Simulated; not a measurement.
# In3GaAs4, r2SCAN: a self-consistent calculation at fixed positions

Program: an electronic-structure code (development build), plane waves with its own PAW datasets. The cell is a crystal's, with a point defect. It was generated, and needn't be a real material.

## Input

Lengths are in Å, energies in eV and positions fractional. Keys for the starting density, mixing and convergence are left out.

```yaml
crystal:
  lattice:
    - [-2.932278, 5.851877, 2.955305]
    - [2.904498, -2.911382, 5.853717]
    - [2.923568, 2.923357, -0.003547]
  atoms:
    - { symbol: In, position: [0.015352, 0.023406, 0.078448] }
    - { symbol: In, position: [0.007057, 0.502251, 0.436669] }
    - { symbol: Ga, position: [0.515244, 0.749537, 0.79141] }
    - { symbol: In, position: [0.495833, 0.255215, 0.254872] }
    - { symbol: As, position: [0.129183, 0.200807, 0.466666] }
    - { symbol: As, position: [0.151143, 0.696418, 0.862357] }
    - { symbol: As, position: [0.642359, 0.942261, 0.160357] }
    - { symbol: As, position: [0.674192, 0.463459, 0.634488] }
kpoints:
  mp_grid: { grid: [3, 3, 5], shift: [0.5, 0.5, 0.5] }
magnetization:
  spin_polarized: false
scf:
  occupations: { method: fermi_dirac }
  lower_state_search: "off"
hamiltonian:
  pseudopotentials: { kind: paw }
  xc: r2scan
basis:
  ecutwfc: 500
```

## Result

- Free energy: -40085.1440 eV per cell, -5010.6430 eV per atom (its zero depends on the PAW datasets)
- Energy extrapolated to zero smearing: -40085.1436 eV per cell
- Valence electrons: 112
- k-points at the start of the run: 23
- Spin: not polarised

Electrons near each atom are the smooth valence density's integral over a sphere (radii in Å: In 1.40, Ga 1.40, As 1.40). The spheres may overlap, only waves up to 11 Å⁻¹ are summed, and the values aren't ionic charges.

| Atom | Electrons |
|---|---|
| In 1 | 11.67 |
| In 2 | 11.82 |
| Ga 3 | 12.05 |
| In 4 | 11.54 |
| As 5 | 14.52 |
| As 6 | 14.19 |
| As 7 | 14.22 |
| As 8 | 14.38 |

Long-wave Fourier components of the smooth valence density, as its integral over the cell times exp(-iG·r), in electrons:

| h k l | d, Å | Re | Im |
|---|---|---|---|
| 0 1 0 | 7.053 | -1.45 | 0.60 |
| 1 0 0 | 6.782 | 2.04 | 1.05 |
| 1 -1 0 | 5.357 | 0.08 | 3.27 |
| 1 1 0 | 4.525 | -2.67 | -6.51 |
| 0 0 1 | 3.956 | -3.44 | -1.82 |
| 1 0 1 | 3.954 | -2.91 | -2.88 |
| 0 2 0 | 3.526 | -1.04 | -3.27 |
| 1 -1 1 | 3.525 | -2.02 | 3.34 |
| 0 1 1 | 3.522 | -1.13 | 1.71 |
| 2 0 0 | 3.391 | 21.4 | -44.6 |
| 0 1 -1 | 3.383 | 44.7 | 42.4 |
| 1 1 1 | 3.377 | 32.9 | 36.3 |
| 1 -2 0 | 3.368 | 33.6 | 44.6 |
| 2 -1 0 | 3.278 | 1.29 | -0.01 |

This state isn't known to be the ground state.
